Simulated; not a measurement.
# Ni4Sn2V2, PBE: a self-consistent calculation at fixed positions

Program: an electronic-structure code (development build), plane waves with its own PAW datasets. The cell is strained, with displaced atoms. It was generated, and needn't be a real material.

## Input

Lengths are in Å, energies in eV and positions fractional. Keys for the starting density, mixing and convergence are left out.

```yaml
crystal:
  lattice:
    - [-6.183815, 3.055553, 3.02029]
    - [3.10085, -0.007169, 3.045345]
    - [3.080454, 3.019418, 0.013227]
  atoms:
    - { symbol: Ni, position: [0.125795, 0.378792, 0.375912] }
    - { symbol: Ni, position: [0.633029, 0.884301, 0.863307] }
    - { symbol: Ni, position: [0.377875, 0.115556, 0.137956] }
    - { symbol: Ni, position: [0.869582, 0.6114, 0.626809] }
    - { symbol: Sn, position: [0.990659, 0.990284, 0.998379] }
    - { symbol: Sn, position: [0.498876, 0.506033, 0.479869] }
    - { symbol: V, position: [0.245324, 0.740269, 0.744093] }
    - { symbol: V, position: [0.746356, 0.255479, 0.253397] }
kpoints:
  mp_grid: { grid: [3, 5, 5], shift: [0.5, 0.5, 0.5] }
magnetization:
  spin_polarized: false
scf:
  occupations: { method: fermi_dirac }
  lower_state_search: "off"
hamiltonian:
  pseudopotentials: { kind: paw }
  xc: pbe
basis:
  ecutwfc: 420
```

## Result

- Free energy: -41232.9913 eV per cell, -5154.1239 eV per atom (its zero depends on the PAW datasets)
- Energy extrapolated to zero smearing: -41232.8410 eV per cell
- Valence electrons: 126
- k-points at the start of the run: 38
- Spin: not polarised

Electrons near each atom are the smooth valence density's integral over a sphere (radii in Å: Ni 1.38, Sn 1.40, V 1.40). The spheres may overlap, only waves up to 11 Å⁻¹ are summed, and the values aren't ionic charges.

| Atom | Electrons |
|---|---|
| Ni 1 | 17.76 |
| Ni 2 | 17.80 |
| Ni 3 | 17.76 |
| Ni 4 | 17.80 |
| Sn 5 | 12.56 |
| Sn 6 | 12.55 |
| V 7 | 12.10 |
| V 8 | 12.18 |

Long-wave Fourier components of the smooth valence density, as the integral over the cell of the density times exp(-iG·r), in electrons:

| h k l | d, Å | Re | Im |
|---|---|---|---|
| 1 0 0 | 7.056 | -0.01 | 1.80 |
| 1 -1 -1 | 3.715 | 2.86 | 0.15 |
| 0 1 0 | 3.673 | -0.83 | 0.26 |
| 0 0 1 | 3.650 | -2.11 | -1.01 |
| 1 -1 0 | 3.537 | -2.26 | 0.22 |
| 2 0 0 | 3.528 | -2.12 | 0.28 |
| 0 1 1 | 3.526 | 0.98 | 1.13 |
| 1 0 -1 | 3.506 | 3.32 | -1.06 |
| 2 -1 -1 | 3.091 | -21.6 | 1.92 |
| 1 1 0 | 3.036 | -21.6 | 1.09 |
| 1 0 1 | 3.030 | -21.7 | 3.14 |
| 2 -1 0 | 2.818 | 0.91 | 1.28 |
| 2 0 -1 | 2.797 | -0.78 | 3.76 |
| 1 1 1 | 2.789 | 0.03 | 1.64 |

This state isn't known to be the ground state. Spin polarisation was switched off, and a magnetic state may lie much lower.
